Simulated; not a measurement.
# Yb2Cs2Se5Zn2, LDA: a self-consistent calculation at fixed positions

Program: an electronic-structure code (development build), plane waves with its own PAW datasets. The cell is a crystal's, with a point defect. It was generated, and needn't be a real material.

## Input

Lengths are in Å, energies in eV and positions fractional. Keys for the starting density, mixing and convergence are left out.

```yaml
crystal:
  lattice:
    - [4.090235, 0.028579, 0.039779]
    - [1.989899, -7.850669, 0.041649]
    - [-0.105228, 0.029792, -10.57678]
  atoms:
    - { symbol: Yb, position: [0.025471, 0.999774, 0.969225] }
    - { symbol: Yb, position: [0.012268, 0.996445, 0.495264] }
    - { symbol: Cs, position: [0.762222, 0.535554, 0.757233] }
    - { symbol: Cs, position: [0.22068, 0.482075, 0.256546] }
    - { symbol: Se, position: [0.389795, 0.240874, 0.919851] }
    - { symbol: Se, position: [0.605686, 0.750657, 0.0529] }
    - { symbol: Se, position: [0.415942, 0.236519, 0.561483] }
    - { symbol: Se, position: [0.021261, 0.891045, 0.733536] }
    - { symbol: Se, position: [0.923172, 0.109102, 0.241759] }
    - { symbol: Zn, position: [0.402934, 0.079195, 0.752587] }
    - { symbol: Zn, position: [0.501342, 0.937843, 0.25987] }
kpoints:
  mp_grid: { grid: [5, 3, 2], shift: [0.0, 0.5, 0.0] }
magnetization:
  spin_polarized: false
scf:
  occupations: { method: fermi_dirac }
  lower_state_search: "off"
hamiltonian:
  pseudopotentials: { kind: paw }
  xc: lda
basis:
  ecutwfc: 420
```

## Result

- Free energy: -71552.1727 eV per cell, -6504.7430 eV per atom (its zero depends on the PAW datasets)
- Energy extrapolated to zero smearing: -71551.9991 eV per cell
- Valence electrons: 170
- k-points at the start of the run: 16
- Spin: not polarised

Electrons near each atom are the smooth valence density's integral over a sphere (radii in Å: Yb 1.40, Cs 1.40, Se 1.40, Zn 1.40). The spheres may overlap, only waves up to 11 Å⁻¹ are summed, and the values aren't ionic charges.

| Atom | Electrons |
|---|---|
| Yb 1 | 22.09 |
| Yb 2 | 22.10 |
| Cs 3 | 6.69 |
| Cs 4 | 6.67 |
| Se 5 | 15.21 |
| Se 6 | 14.98 |
| Se 7 | 15.07 |
| Se 8 | 15.25 |
| Se 9 | 15.09 |
| Zn 10 | 11.69 |
| Zn 11 | 11.24 |

Long-wave Fourier components of the smooth valence density, as its integral over the cell times exp(-iG·r), in electrons:

| h k l | d, Å | Re | Im |
|---|---|---|---|
| 0 0 1 | 10.575 | 12.3 | 12.0 |
| 0 1 0 | 7.864 | 75.8 | -14.8 |
| 0 1 -1 | 6.328 | -7.90 | 8.68 |
| 0 1 1 | 6.293 | 4.15 | 16.5 |
| 0 0 2 | 5.288 | 7.92 | 0.77 |
| 0 1 -2 | 4.400 | 0.32 | -11.0 |
| 0 1 2 | 4.376 | 21.7 | 0.61 |
| 1 0 0 | 3.971 | 14.2 | -12.3 |
| 1 1 0 | 3.944 | 15.7 | 5.12 |
| 0 2 0 | 3.932 | 25.2 | -4.83 |
| 1 0 -1 | 3.740 | -21.9 | 5.32 |
| 1 1 -1 | 3.721 | 5.40 | -9.89 |
| 1 0 1 | 3.696 | 5.13 | 5.30 |
| 0 2 -1 | 3.693 | -6.53 | 2.76 |

This state isn't known to be the ground state.
